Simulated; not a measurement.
# KZr2Se6, r2SCAN: a self-consistent calculation at fixed positions

Program: an electronic-structure code (development build), plane waves with its own PAW datasets. The cell is a known structure type with other elements put in, then strained and with its atoms displaced. It was generated, and needn't be a real material.

## Input

Lengths are in Å, energies in eV and positions fractional. Keys for the starting density, mixing and convergence are left out.

```yaml
crystal:
  lattice:
    - [-0.034001, 5.564203, 0.023162]
    - [4.07685, -0.024848, 0.070556]
    - [1.833069, 2.72449, -10.11557]
  atoms:
    - { symbol: K, position: [0.010956, 0.99365, 0.001936] }
    - { symbol: Zr, position: [0.332547, 0.819662, 0.352138] }
    - { symbol: Zr, position: [0.683376, 0.165697, 0.636255] }
    - { symbol: Se, position: [0.240732, 0.233569, 0.545661] }
    - { symbol: Se, position: [0.778133, 0.780095, 0.449946] }
    - { symbol: Se, position: [0.631284, 0.42025, 0.206069] }
    - { symbol: Se, position: [0.153505, 0.398645, 0.214734] }
    - { symbol: Se, position: [0.362572, 0.615974, 0.787946] }
    - { symbol: Se, position: [0.863274, 0.615357, 0.784759] }
kpoints:
  mp_grid: { grid: [4, 5, 2], shift: [0.0, 0.0, 0.5] }
magnetization:
  spin_polarized: false
scf:
  occupations: { method: fermi_dirac }
  lower_state_search: "off"
hamiltonian:
  pseudopotentials: { kind: paw }
  xc: r2scan
basis:
  ecutwfc: 500
```

## Result

- Free energy: -42812.9709 eV per cell, -4756.9968 eV per atom (its zero depends on the PAW datasets)
- Energy extrapolated to zero smearing: -42812.9703 eV per cell
- Valence electrons: 129
- k-points at the start of the run: 20
- Spin: not polarised

Electrons near each atom are the smooth valence density's integral over a sphere (radii in Å: K 1.40, Zr 1.40, Se 1.40). The spheres may overlap, only waves up to 11 Å⁻¹ are summed, and the values aren't ionic charges.

| Atom | Electrons |
|---|---|
| K 1 | 7.85 |
| Zr 2 | 9.74 |
| Zr 3 | 9.72 |
| Se 4 | 15.10 |
| Se 5 | 15.13 |
| Se 6 | 15.03 |
| Se 7 | 15.02 |
| Se 8 | 14.97 |
| Se 9 | 14.97 |

Long-wave Fourier components of the smooth valence density, as its integral over the cell times exp(-iG·r), in electrons:

| h k l | d, Å | Re | Im |
|---|---|---|---|
| 0 0 1 | 10.157 | -20.4 | -0.83 |
| 1 0 0 | 5.378 | 0.67 | -1.55 |
| 1 0 1 | 5.354 | 2.37 | 0.81 |
| 0 0 2 | 5.079 | -22.8 | -0.76 |
| 1 0 -1 | 4.318 | 11.8 | -2.22 |
| 1 0 2 | 4.280 | 11.1 | 2.67 |
| 0 1 0 | 4.023 | -23.4 | 3.68 |
| 0 1 1 | 3.968 | -23.1 | 3.26 |
| 0 1 -1 | 3.548 | 0.77 | -0.87 |
| 0 1 2 | 3.437 | 2.70 | -2.47 |
| 0 0 3 | 3.386 | -27.8 | -0.48 |
| 1 -1 0 | 3.307 | 19.0 | 0.63 |
| 1 0 -2 | 3.295 | 10.5 | -0.12 |
| 1 1 1 | 3.268 | 16.7 | -2.79 |

This state isn't known to be the ground state.
